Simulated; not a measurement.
# B4Sr2C4, r2SCAN: a self-consistent calculation at fixed positions

Program: an electronic-structure code (development build), plane waves with its own PAW datasets. The cell is a known structure type with other elements put in, then strained and with its atoms displaced. It was generated, and needn't be a real material.

## Input

Lengths are in Å, energies in eV and positions fractional. Keys for the starting density, mixing and convergence are left out.

```yaml
crystal:
  lattice:
    - [5.646801, 0.028633, 0.056109]
    - [0.028633, 5.59911, 0.107258]
    - [0.036893, 0.070525, 3.71533]
  atoms:
    - { symbol: B, position: [0.36786, 0.866207, 0.509034] }
    - { symbol: B, position: [0.142316, 0.36742, 0.500523] }
    - { symbol: B, position: [0.63857, 0.141282, 0.497347] }
    - { symbol: B, position: [0.867734, 0.63265, 0.501238] }
    - { symbol: Sr, position: [0.997464, 0.012694, 0.991988] }
    - { symbol: Sr, position: [0.479336, 0.49237, 0.007495] }
    - { symbol: C, position: [0.15569, 0.656601, 0.506244] }
    - { symbol: C, position: [0.338041, 0.157862, 0.48466] }
    - { symbol: C, position: [0.845762, 0.340631, 0.494609] }
    - { symbol: C, position: [0.655003, 0.830718, 0.512003] }
kpoints:
  mp_grid: { grid: [3, 3, 5], shift: [0.0, 0.5, 0.5] }
magnetization:
  spin_polarized: false
scf:
  occupations: { method: gaussian, width: 0.0129 }
  lower_state_search: "off"
hamiltonian:
  pseudopotentials: { kind: paw }
  xc: r2scan
basis:
  ecutwfc: 500
```

## Result

- Free energy: -8745.3065 eV per cell, -874.5306 eV per atom (its zero depends on the PAW datasets)
- Energy extrapolated to zero smearing: -8745.3062 eV per cell
- Valence electrons: 48
- k-points at the start of the run: 23
- Spin: not polarised

Electrons near each atom are the smooth valence density's integral over a sphere (radii in Å: B 1.15, Sr 1.40, C 1.06). The spheres may overlap, only waves up to 11 Å⁻¹ are summed, and the values aren't ionic charges.

| Atom | Electrons |
|---|---|
| B 1 | 3.37 |
| B 2 | 3.49 |
| B 3 | 3.26 |
| B 4 | 3.43 |
| Sr 5 | 8.17 |
| Sr 6 | 8.19 |
| C 7 | 4.13 |
| C 8 | 4.14 |
| C 9 | 4.12 |
| C 10 | 4.07 |

Long-wave Fourier components of the smooth valence density, as its integral over the cell times exp(-iG·r), in electrons:

| h k l | d, Å | Re | Im |
|---|---|---|---|
| 1 0 0 | 5.646 | 0.15 | -1.00 |
| 0 1 0 | 5.596 | -0.35 | -0.96 |
| 1 1 0 | 3.994 | 5.33 | 0.46 |
| 1 -1 0 | 3.955 | 5.59 | 1.13 |
| 0 0 1 | 3.713 | -7.11 | 0.06 |
| 0 1 1 | 3.149 | -0.39 | -0.18 |
| 1 0 1 | 3.130 | -0.24 | 0.04 |
| 1 0 -1 | 3.075 | 0.12 | -0.91 |
| 0 1 -1 | 3.041 | 0.82 | -1.04 |
| 2 0 0 | 2.823 | 4.09 | 1.21 |
| 0 2 0 | 2.798 | 3.78 | -0.44 |
| 1 1 1 | 2.776 | 13.1 | 0.72 |
| 1 -1 -1 | 2.725 | 12.9 | 0.75 |
| 1 -1 1 | 2.689 | 12.0 | 0.63 |

This state isn't known to be the ground state.
